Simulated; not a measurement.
# PIBa2, HSE06 with spin-orbit coupling: a self-consistent calculation at fixed positions

Program: an electronic-structure code (development build), plane waves with its own PAW datasets. The cell is a known structure type with other elements put in, at an estimated volume. It was generated, and needn't be a real material.

## Input

Lengths are in Å, energies in eV and positions fractional. Keys for the starting density, mixing and convergence are left out.

```yaml
crystal:
  lattice:
    - [2.422152, 4.195287, 0.0]
    - [-2.422152, 4.195287, 0.0]
    - [-2.422152, 1.398426, 7.918675]
  atoms:
    - { symbol: P, position: [0.5, 0.0, 0.5] }
    - { symbol: I, position: [0.0, 0.0, 0.0] }
    - { symbol: Ba, position: [0.245, 0.51, 0.735] }
    - { symbol: Ba, position: [0.755, 0.49, 0.265] }
kpoints:
  mp_grid: { grid: [3, 3, 1], shift: [0, 0, 0] }
magnetization:
  noncollinear: true
  spin_orbit: true
scf:
  occupations: { method: gaussian, width: 0.0556 }
hamiltonian:
  pseudopotentials: { kind: paw_fr }
  xc: hse06
basis:
  ecutwfc: 420
```

## Result

The hybrid ran on the mesh above. Its free energy and density were then corrected to a 4×5×3 mesh, by adding the change that a PBE run showed between the two meshes.

- Free energy: -20182.8449 eV per cell, -5045.7112 eV per atom (its zero depends on the PAW datasets)
- Valence electrons: 42
- k-points at the start of the run: 4
- Spin: spinor wavefunctions, with every site's spin moment under 0.01 μB

Electrons near each atom are the smooth valence density's integral over a sphere (radii in Å: P 1.39, I 1.40, Ba 1.40). The spheres may overlap, only waves up to 11 Å⁻¹ are summed, and the values aren't ionic charges.

| Atom | Electrons |
|---|---|
| P 1 | 4.29 |
| I 2 | 15.20 |
| Ba 3 | 7.34 |
| Ba 4 | 7.34 |

Long-wave Fourier components of the smooth valence density, as its integral over the cell times exp(-iG·r), in electrons:

| h k l | d, Å | Re | Im |
|---|---|---|---|
| 0 0 1 | 7.919 | 9.29 | 0.00 |
| 0 1 1 | 4.131 | 9.84 | 0.00 |
| 1 1 0 | 4.131 | 9.85 | 0.00 |
| 1 0 0 | 4.131 | 9.84 | 0.00 |
| 0 0 2 | 3.959 | 5.31 | 0.00 |
| 0 1 0 | 3.956 | 5.21 | 0.00 |
| 1 0 -1 | 3.956 | 5.21 | 0.00 |
| 1 1 1 | 3.956 | 5.21 | 0.00 |
| 1 1 -1 | 3.427 | 22.1 | 0.00 |
| 0 1 2 | 3.427 | 22.1 | 0.00 |
| 1 0 1 | 3.427 | 22.1 | 0.00 |
| 0 1 -1 | 3.145 | 9.71 | 0.00 |
| 1 0 -2 | 3.145 | 9.70 | 0.00 |
| 1 1 2 | 3.145 | 9.70 | 0.00 |

This state isn't known to be the ground state.
